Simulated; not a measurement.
# Be, PBE: a self-consistent calculation at fixed positions

Program: an electronic-structure code (development build), plane waves with its own PAW datasets. The cell is a known structure type with other elements put in, then strained and with its atoms displaced. It was generated, and needn't be a real material.

## Input

Lengths are in Å, energies in eV and positions fractional. Keys for the starting density, mixing and convergence are left out.

```yaml
crystal:
  lattice:
    - [-1.356091, 1.377491, 1.117774]
    - [1.372699, -1.350366, 1.105002]
    - [1.403298, 1.397573, -1.084831]
  atoms:
    - { symbol: Be, position: [0.012593, 0.031863, 0.943191] }
kpoints:
  mp_grid: { grid: [10, 10, 9], shift: [0.5, 0.0, 0.5] }
magnetization:
  spin_polarized: false
scf:
  occupations: { method: fermi_dirac }
  lower_state_search: "off"
hamiltonian:
  pseudopotentials: { kind: paw }
  xc: pbe
basis:
  ecutwfc: 420
```

## Result

- Free energy: -92.5899 eV per cell, -92.5899 eV per atom (its zero depends on the PAW datasets)
- Energy extrapolated to zero smearing: -92.5873 eV per cell
- Valence electrons: 2
- k-points at the start of the run: 450
- Spin: not polarised

Electrons near each atom are the smooth valence density's integral over a sphere (radii in Å: Be 1.31). The spheres may overlap, only waves up to 11 Å⁻¹ are summed, and the values aren't ionic charges.

| Atom | Electrons |
|---|---|
| Be 1 | 2.23 |

Long-wave Fourier components of the smooth valence density, as its integral over the cell times exp(-iG·r), in electrons:

| h k l | d, Å | Re | Im |
|---|---|---|---|
| 0 0 1 | 1.995 | 0.07 | 0.03 |
| 1 0 0 | 1.754 | -0.06 | 0.00 |
| 0 1 0 | 1.746 | -0.06 | 0.01 |
| 1 0 -1 | 1.723 | -0.06 | 0.03 |
| 0 1 -1 | 1.714 | -0.05 | 0.03 |
| 1 -1 -1 | 1.387 | -0.04 | 0.01 |
| 1 -1 1 | 1.387 | -0.03 | -0.02 |
| 1 1 -1 | 1.111 | -0.03 | 0.02 |
| 1 0 1 | 1.108 | -0.02 | -0.01 |
| 0 1 1 | 1.106 | -0.02 | 0.00 |
| 1 0 -2 | 1.084 | -0.02 | 0.02 |
| 0 1 -2 | 1.081 | -0.01 | 0.02 |
| 2 -1 0 | 1.079 | -0.02 | 0.00 |
| 1 -2 0 | 1.073 | -0.02 | -0.01 |

This state isn't known to be the ground state.
